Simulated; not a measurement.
# YbPd2Si2, r2SCAN: a self-consistent calculation at fixed positions

Program: an electronic-structure code (development build), plane waves with its own PAW datasets. The cell is disordered. It was generated, and needn't be a real material.

## Input

Lengths are in Å, energies in eV and positions fractional. Keys for the starting density, mixing and convergence are left out.

```yaml
crystal:
  lattice:
    - [5.141882, 0.588359, 0.475341]
    - [0.125022, 4.132339, -0.443616]
    - [-0.631832, -0.314352, 4.181204]
  atoms:
    - { symbol: Yb, position: [0.571741, 0.463018, 0.329575] }
    - { symbol: Pd, position: [0.197167, 0.995832, 0.16437] }
    - { symbol: Pd, position: [0.767312, 0.837086, 0.91901] }
    - { symbol: Si, position: [0.38118, 0.091975, 0.696074] }
    - { symbol: Si, position: [0.077918, 0.491495, 0.560111] }
kpoints:
  mp_grid: { grid: [4, 5, 4], shift: [0.5, 0.0, 0.0] }
magnetization:
  spin_polarized: false
scf:
  occupations: { method: fermi_dirac, width: 0.0344 }
  lower_state_search: standard
hamiltonian:
  pseudopotentials: { kind: paw }
  xc: r2scan
basis:
  ecutwfc: 500
```

## Result

- Free energy: -29056.4505 eV per cell, -5811.2901 eV per atom (its zero depends on the PAW datasets)
- Energy extrapolated to zero smearing: -29056.4421 eV per cell
- Valence electrons: 68
- k-points at the start of the run: 40
- Spin: not polarised

Electrons near each atom are the smooth valence density's integral over a sphere (radii in Å: Yb 1.40, Pd 1.40, Si 1.40). The spheres may overlap, only waves up to 11 Å⁻¹ are summed, and the values aren't ionic charges.

| Atom | Electrons |
|---|---|
| Yb 1 | 22.26 |
| Pd 2 | 17.60 |
| Pd 3 | 17.53 |
| Si 4 | 3.86 |
| Si 5 | 3.52 |

Long-wave Fourier components of the smooth valence density, as its integral over the cell times exp(-iG·r), in electrons:

| h k l | d, Å | Re | Im |
|---|---|---|---|
| 1 0 0 | 5.147 | -11.5 | 6.74 |
| 0 0 1 | 4.165 | 7.83 | -19.4 |
| 0 1 0 | 4.056 | 2.49 | 6.76 |
| 1 1 0 | 3.395 | 8.66 | -7.62 |
| 1 0 -1 | 3.307 | 18.6 | -8.26 |
| 0 1 -1 | 3.202 | 28.2 | 3.77 |
| 1 0 1 | 3.172 | 1.44 | 12.2 |
| 1 -1 0 | 3.011 | 25.7 | -17.0 |
| 1 1 -1 | 2.892 | 3.30 | 24.7 |
| 0 1 1 | 2.679 | 10.9 | 16.8 |
| 1 -1 1 | 2.574 | -13.7 | -5.25 |
| 2 0 0 | 2.573 | -8.36 | -15.5 |
| 1 1 1 | 2.430 | -24.3 | -17.5 |
| 1 -1 -1 | 2.326 | 20.4 | 10.9 |

This state isn't known to be the ground state.
